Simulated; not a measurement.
# In4Cd4Te4, a composed functional: a self-consistent calculation at fixed positions

Program: an electronic-structure code (development build), plane waves with its own PAW datasets. The cell is a known structure type with other elements put in, then strained and with its atoms displaced. It was generated, and needn't be a real material.

## Input

Lengths are in Å, energies in eV and positions fractional. Keys for the starting density, mixing and convergence are left out.

```yaml
crystal:
  lattice:
    - [6.710952, 0.038566, -0.030243]
    - [0.038566, 6.758019, 0.005006]
    - [-0.030243, 0.005006, 6.822803]
  atoms:
    - { symbol: In, position: [0.984473, 0.998694, 0.005362] }
    - { symbol: In, position: [0.505752, 0.011696, 0.500812] }
    - { symbol: In, position: [0.513335, 0.510398, 0.983746] }
    - { symbol: In, position: [0.021775, 0.492129, 0.511224] }
    - { symbol: Cd, position: [0.623619, 0.622712, 0.614445] }
    - { symbol: Cd, position: [0.880071, 0.368196, 0.129808] }
    - { symbol: Cd, position: [0.122466, 0.863847, 0.354658] }
    - { symbol: Cd, position: [0.359856, 0.118788, 0.861954] }
    - { symbol: Te, position: [0.364884, 0.347397, 0.363679] }
    - { symbol: Te, position: [0.133687, 0.623813, 0.874112] }
    - { symbol: Te, position: [0.880273, 0.119785, 0.646163] }
    - { symbol: Te, position: [0.634429, 0.87954, 0.123738] }
kpoints:
  mp_grid: { grid: [3, 3, 3], shift: [0.5, 0.0, 0.5] }
magnetization:
  spin_polarized: false
scf:
  occupations: { method: fermi_dirac, width: 0.0401 }
  lower_state_search: "off"
hamiltonian:
  pseudopotentials: { kind: paw }
  xc: { exchange: pbe, correlation: none }
basis:
  ecutwfc: 420
```

## Result

- Free energy: -82452.1923 eV per cell, -6871.0160 eV per atom (its zero depends on the PAW datasets)
- Energy extrapolated to zero smearing: -82452.1881 eV per cell
- Valence electrons: 196
- k-points at the start of the run: 14
- Spin: not polarised

Electrons near each atom are the smooth valence density's integral over a sphere (radii in Å: In 1.40, Cd 1.40, Te 1.40). The spheres may overlap, only waves up to 11 Å⁻¹ are summed, and the values aren't ionic charges.

| Atom | Electrons |
|---|---|
| In 1 | 11.74 |
| In 2 | 11.65 |
| In 3 | 11.59 |
| In 4 | 11.63 |
| Cd 5 | 18.77 |
| Cd 6 | 18.79 |
| Cd 7 | 18.78 |
| Cd 8 | 18.78 |
| Te 9 | 14.28 |
| Te 10 | 14.26 |
| Te 11 | 14.26 |
| Te 12 | 14.28 |

Long-wave Fourier components of the smooth valence density, as its integral over the cell times exp(-iG·r), in electrons:

| h k l | d, Å | Re | Im |
|---|---|---|---|
| 0 0 1 | 6.823 | 1.57 | 0.55 |
| 0 1 0 | 6.758 | 2.36 | -1.52 |
| 1 0 0 | 6.710 | 2.69 | -1.47 |
| 1 0 -1 | 4.806 | 2.52 | 11.5 |
| 0 1 1 | 4.805 | 2.77 | -7.06 |
| 0 1 -1 | 4.798 | 1.14 | -4.97 |
| 1 1 0 | 4.789 | -1.73 | -6.86 |
| 1 0 1 | 4.763 | 3.64 | -8.01 |
| 1 -1 0 | 4.734 | 1.38 | -5.59 |
| 1 1 -1 | 3.930 | 1.14 | 2.63 |
| 1 1 1 | 3.910 | 6.44 | -6.33 |
| 1 -1 -1 | 3.903 | 1.51 | -4.30 |
| 1 -1 1 | 3.876 | -2.72 | 8.56 |
| 0 0 2 | 3.411 | 23.9 | -0.42 |

This state isn't known to be the ground state.
